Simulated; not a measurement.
# Te4Br4Zn6, a composed functional: a self-consistent calculation at fixed positions

Program: an electronic-structure code (development build), plane waves with its own PAW datasets. The cell is a known structure type with other elements put in, at an estimated volume. It was generated, and needn't be a real material.

## Input

Lengths are in Å, energies in eV and positions fractional. Keys for the starting density, mixing and convergence are left out.

```yaml
crystal:
  lattice:
    - [-4.538037, 4.538037, 4.538037]
    - [4.538037, -4.538037, 4.538037]
    - [4.538037, 4.538037, -4.538037]
  atoms:
    - { symbol: Te, position: [0.548, 0.548, 0.548] }
    - { symbol: Te, position: [0.5, 0.0, 0.952] }
    - { symbol: Te, position: [0.952, 0.5, 0.0] }
    - { symbol: Te, position: [0.0, 0.952, 0.5] }
    - { symbol: Br, position: [0.04, 0.04, 0.04] }
    - { symbol: Br, position: [0.5, 0.0, 0.46] }
    - { symbol: Br, position: [0.46, 0.5, 0.0] }
    - { symbol: Br, position: [0.0, 0.46, 0.5] }
    - { symbol: Zn, position: [0.25, 0.554, 0.304] }
    - { symbol: Zn, position: [0.75, 0.946, 0.196] }
    - { symbol: Zn, position: [0.304, 0.25, 0.554] }
    - { symbol: Zn, position: [0.196, 0.75, 0.946] }
    - { symbol: Zn, position: [0.554, 0.304, 0.25] }
    - { symbol: Zn, position: [0.946, 0.196, 0.75] }
kpoints:
  mp_grid: { grid: [3, 3, 3], shift: [0.0, 0.0, 0.0] }
magnetization:
  spin_polarized: false
scf:
  occupations: { method: fermi_dirac }
  lower_state_search: "off"
hamiltonian:
  pseudopotentials: { kind: paw }
  xc: { exchange: { b88: 0.17, rpbe: 0.83 }, correlation: lyp }
basis:
  ecutwfc: 420
```

## Result

- Free energy: -59067.8543 eV per cell, -4219.1324 eV per atom (its zero depends on the PAW datasets)
- Energy extrapolated to zero smearing: -59067.8543 eV per cell
- Valence electrons: 164
- k-points at the start of the run: 4
- Spin: not polarised

Electrons near each atom are the smooth valence density's integral over a sphere (radii in Å: Te 1.40, Br 1.40, Zn 1.40). The spheres may overlap, only waves up to 11 Å⁻¹ are summed, and the values aren't ionic charges.

| Atom | Electrons |
|---|---|
| Te 1 | 14.27 |
| Te 2 | 14.27 |
| Te 3 | 14.27 |
| Te 4 | 14.27 |
| Br 5 | 6.07 |
| Br 6 | 6.07 |
| Br 7 | 6.07 |
| Br 8 | 6.07 |
| Zn 9 | 11.14 |
| Zn 10 | 11.14 |
| Zn 11 | 11.14 |
| Zn 12 | 11.14 |
| Zn 13 | 11.14 |
| Zn 14 | 11.14 |

Long-wave Fourier components of the smooth valence density, as its integral over the cell times exp(-iG·r), in electrons:

| h k l | d, Å | Re | Im |
|---|---|---|---|
| 0 0 1 | 6.418 | 0.00 | -7.86 |
| 0 1 0 | 6.418 | 0.00 | -7.86 |
| 0 1 -1 | 6.418 | 0.00 | 7.86 |
| 1 0 0 | 6.418 | 0.00 | -7.86 |
| 1 0 -1 | 6.418 | 0.00 | -7.86 |
| 1 -1 0 | 6.418 | 0.00 | 7.86 |
| 1 1 -1 | 4.538 | -44.1 | 0.00 |
| 1 -1 1 | 4.538 | -44.1 | 0.00 |
| 1 -1 -1 | 4.538 | -44.1 | 0.00 |
| 0 1 1 | 3.705 | 9.14 | 15.5 |
| 0 1 -2 | 3.705 | 9.14 | 15.5 |
| 0 2 -1 | 3.705 | -9.14 | 15.5 |
| 1 0 1 | 3.705 | 9.14 | 15.5 |
| 1 0 -2 | 3.705 | -9.14 | -15.5 |

This state isn't known to be the ground state.
